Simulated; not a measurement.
# Rb2Pa2F12, PBE: a self-consistent calculation at fixed positions

Program: an electronic-structure code (development build), plane waves with its own PAW datasets. The cell matches entry 1008938 of the Crystallography Open Database, at 1.034 times its volume per atom.

## Input

Lengths are in Å, energies in eV and positions fractional. Keys for the starting density, mixing and convergence are left out.

```yaml
crystal:
  lattice:
    - [4.069216, 6.079834, 0.0]
    - [4.069216, -6.079834, 0.0]
    - [0.0, 0.0, -5.926435]
  atoms:
    - { symbol: Rb, position: [0.25, 0.75, 0.5468] }
    - { symbol: Rb, position: [0.75, 0.25, 0.4532] }
    - { symbol: Pa, position: [0.5, 0.0, 0.0] }
    - { symbol: Pa, position: [0.0, 0.5, 0.0] }
    - { symbol: F, position: [0.4294, 0.5706, 0.8541] }
    - { symbol: F, position: [0.0706, 0.9294, 0.8541] }
    - { symbol: F, position: [0.5706, 0.4294, 0.1459] }
    - { symbol: F, position: [0.9294, 0.0706, 0.1459] }
    - { symbol: F, position: [0.6855, 0.9263, 0.7524] }
    - { symbol: F, position: [0.8145, 0.5737, 0.7524] }
    - { symbol: F, position: [0.9263, 0.6855, 0.2476] }
    - { symbol: F, position: [0.5737, 0.8145, 0.2476] }
    - { symbol: F, position: [0.3145, 0.0737, 0.2476] }
    - { symbol: F, position: [0.1855, 0.4263, 0.2476] }
    - { symbol: F, position: [0.0737, 0.3145, 0.7524] }
    - { symbol: F, position: [0.4263, 0.1855, 0.7524] }
kpoints:
  mp_grid: { grid: [3, 3, 3], shift: [0.0, 0.0, 0.5] }
magnetization:
  spin_polarized: false
scf:
  occupations: { method: fermi_dirac }
  lower_state_search: "off"
hamiltonian:
  pseudopotentials: { kind: paw }
  xc: pbe
basis:
  ecutwfc: 420
```

## Result

- Free energy: -43538.4974 eV per cell, -2721.1561 eV per atom (its zero depends on the PAW datasets)
- Energy extrapolated to zero smearing: -43538.4290 eV per cell
- Valence electrons: 128
- k-points at the start of the run: 8
- Spin: not polarised

Electrons near each atom are the smooth valence density's integral over a sphere (radii in Å: Rb 1.40, Pa 1.40, F 0.96). The spheres may overlap, only waves up to 11 Å⁻¹ are summed, and the values aren't ionic charges.

| Atom | Electrons |
|---|---|
| Rb 1 | 7.49 |
| Rb 2 | 7.49 |
| Pa 3 | 9.60 |
| Pa 4 | 9.60 |
| F 5 | 6.53 |
| F 6 | 6.53 |
| F 7 | 6.53 |
| F 8 | 6.53 |
| F 9 | 6.62 |
| F 10 | 6.62 |
| F 11 | 6.62 |
| F 12 | 6.62 |
| F 13 | 6.62 |
| F 14 | 6.62 |
| F 15 | 6.62 |
| F 16 | 6.62 |

Long-wave Fourier components of the smooth valence density, as the integral over the cell of the density times exp(-iG·r), in electrons:

| h k l | d, Å | Re | Im |
|---|---|---|---|
| 1 -1 0 | 6.080 | -12.5 | 0.00 |
| 0 0 1 | 5.926 | 22.3 | 0.00 |
| 0 1 1 | 4.457 | -0.32 | 0.00 |
| 0 1 -1 | 4.457 | 0.32 | 0.00 |
| 1 0 1 | 4.457 | 0.32 | 0.00 |
| 1 0 -1 | 4.457 | -0.32 | 0.00 |
| 1 -1 1 | 4.244 | 6.44 | 0.00 |
| 1 -1 -1 | 4.244 | 6.44 | 0.00 |
| 1 1 0 | 4.069 | -15.4 | 0.00 |
| 0 2 0 | 3.382 | 14.5 | 0.00 |
| 2 0 0 | 3.382 | 14.5 | 0.00 |
| 1 1 1 | 3.355 | -6.73 | 0.00 |
| 1 1 -1 | 3.355 | -6.73 | 0.00 |
| 1 -2 1 | 3.094 | 3.11 | 0.00 |

This state isn't known to be the ground state.
